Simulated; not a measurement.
# Te2Au2Cs2, r2SCAN: a self-consistent calculation at fixed positions

Program: an electronic-structure code (development build), plane waves with its own PAW datasets. The cell is a known structure type with other elements put in, at an estimated volume. It was generated, and needn't be a real material.

## Input

Lengths are in Å, energies in eV and positions fractional. Keys for the starting density, mixing and convergence are left out.

```yaml
crystal:
  lattice:
    - [5.953769, 0.0, 0.0]
    - [0.0, 5.093201, 0.0]
    - [0.0, 0.0, 7.226568]
  atoms:
    - { symbol: Te, position: [0.25, 0.0, 0.2965] }
    - { symbol: Te, position: [0.75, 0.0, 0.7035] }
    - { symbol: Au, position: [0.0, 0.0, 0.0] }
    - { symbol: Au, position: [0.5, 0.0, 0.0] }
    - { symbol: Cs, position: [0.25, 0.5, 0.7073] }
    - { symbol: Cs, position: [0.75, 0.5, 0.2927] }
kpoints:
  mp_grid: { grid: [3, 4, 3], shift: [0.0, 0.0, 0.0] }
magnetization:
  spin_polarized: false
scf:
  occupations: { method: fermi_dirac }
  lower_state_search: "off"
hamiltonian:
  pseudopotentials: { kind: paw }
  xc: r2scan
basis:
  ecutwfc: 500
```

## Result

- Free energy: -51693.3140 eV per cell, -8615.5523 eV per atom (its zero depends on the PAW datasets)
- Energy extrapolated to zero smearing: -51693.3139 eV per cell
- Valence electrons: 88
- k-points at the start of the run: 12
- Spin: not polarised

Electrons near each atom are the smooth valence density's integral over a sphere (radii in Å: Te 1.40, Au 1.40, Cs 1.40). The spheres may overlap, only waves up to 11 Å⁻¹ are summed, and the values aren't ionic charges.

| Atom | Electrons |
|---|---|
| Te 1 | 14.22 |
| Te 2 | 14.22 |
| Au 3 | 17.92 |
| Au 4 | 17.92 |
| Cs 5 | 6.69 |
| Cs 6 | 6.69 |

Long-wave Fourier components of the smooth valence density, as its integral over the cell times exp(-iG·r), in electrons:

| h k l | d, Å | Re | Im |
|---|---|---|---|
| 0 0 1 | 7.227 | 22.6 | 0.00 |
| 0 1 0 | 5.093 | 46.2 | 0.00 |
| 1 0 1 | 4.595 | -13.6 | 0.00 |
| 1 0 -1 | 4.595 | 13.6 | 0.00 |
| 0 1 1 | 4.163 | 25.0 | 0.00 |
| 0 1 -1 | 4.163 | 25.0 | 0.00 |
| 0 0 2 | 3.613 | 1.67 | 0.00 |
| 1 1 1 | 3.412 | -27.1 | 0.00 |
| 1 1 -1 | 3.412 | 27.1 | 0.00 |
| 1 -1 1 | 3.412 | -27.1 | 0.00 |
| 1 -1 -1 | 3.412 | 27.1 | 0.00 |
| 1 0 2 | 3.089 | 7.57 | 0.00 |
| 1 0 -2 | 3.089 | -7.57 | 0.00 |
| 2 0 0 | 2.977 | -1.22 | 0.00 |

This state isn't known to be the ground state.
